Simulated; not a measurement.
# Ba2F2Fe2Sb2, PBEsol: a self-consistent calculation at fixed positions

Program: an electronic-structure code (development build), plane waves with its own PAW datasets. The cell is a known structure type with other elements put in, at an estimated volume. It was generated, and needn't be a real material.

## Input

Lengths are in Å, energies in eV and positions fractional. Keys for the starting density, mixing and convergence are left out.

```yaml
crystal:
  lattice:
    - [4.346814, 0.0, 0.0]
    - [0.0, 4.346814, 0.0]
    - [0.0, 0.0, 9.577231]
  atoms:
    - { symbol: Ba, position: [0.75, 0.75, 0.35079], spin: 0.0 }
    - { symbol: Ba, position: [0.25, 0.25, 0.64921], spin: 0.0 }
    - { symbol: F, position: [0.25, 0.75, 0.5], spin: 0.0 }
    - { symbol: F, position: [0.75, 0.25, 0.5], spin: 0.0 }
    - { symbol: Fe, position: [0.25, 0.75, 0.0], spin: 4.0 }
    - { symbol: Fe, position: [0.75, 0.25, 0.0], spin: -4.0 }
    - { symbol: Sb, position: [0.25, 0.25, 0.16604], spin: 0.0 }
    - { symbol: Sb, position: [0.75, 0.75, 0.83396], spin: 0.0 }
kpoints:
  mp_grid: { grid: [4, 4, 2], shift: [0.0, 0.0, 0.0] }
magnetization:
  spin_polarized: true
  magnetic_field: -17.42
scf:
  occupations: { method: fermi_dirac, width: 0.0255 }
hamiltonian:
  pseudopotentials: { kind: paw }
  xc: pbesol
basis:
  ecutwfc: 420
```

## Result

- Free energy: -35047.0053 eV per cell, -4380.8757 eV per atom (its zero depends on the PAW datasets)
- Energy extrapolated to zero smearing: -35047.0005 eV per cell
- Valence electrons: 96
- k-points at the start of the run: 12
- Spin: collinear
- Total spin moment of the cell: about 0.0 μB

Electrons near each atom are the smooth valence density's integral over a sphere (radii in Å: Ba 1.40, F 0.96, Fe 1.40, Sb 1.40). The spheres may overlap, only waves up to 11 Å⁻¹ are summed, and the values aren't ionic charges. The spin moments are the program's own, from other spheres that don't overlap.

| Atom | Electrons | Spin moment, μB |
|---|---|---|
| Ba 1 | 7.39 | 0.00 |
| Ba 2 | 7.39 | 0.00 |
| F 3 | 6.70 | 0.00 |
| F 4 | 6.70 | 0.00 |
| Fe 5 | 15.32 | 2.67 |
| Fe 6 | 15.32 | -2.67 |
| Sb 7 | 13.26 | 0.00 |
| Sb 8 | 13.26 | 0.00 |

Long-wave Fourier components of the smooth valence density, as its integral over the cell times exp(-iG·r), in electrons:

| h k l | d, Å | Re | Im |
|---|---|---|---|
| 0 0 1 | 9.577 | 20.9 | 0.00 |
| 0 0 2 | 4.789 | 24.9 | 0.00 |
| 0 1 1 | 3.958 | -10.4 | 0.00 |
| 0 1 -1 | 3.958 | 10.4 | 0.00 |
| 1 0 1 | 3.958 | -10.4 | 0.00 |
| 1 0 -1 | 3.958 | 10.4 | 0.00 |
| 0 1 2 | 3.219 | -23.7 | 0.00 |
| 0 1 -2 | 3.219 | 23.7 | 0.00 |
| 1 0 2 | 3.219 | -23.7 | 0.00 |
| 1 0 -2 | 3.219 | 23.7 | 0.00 |
| 0 0 3 | 3.192 | 0.62 | 0.00 |
| 1 1 0 | 3.074 | 8.90 | 0.00 |
| 1 -1 0 | 3.074 | -8.90 | 0.00 |
| 1 1 1 | 2.927 | 6.71 | 0.00 |

This state isn't known to be the ground state.
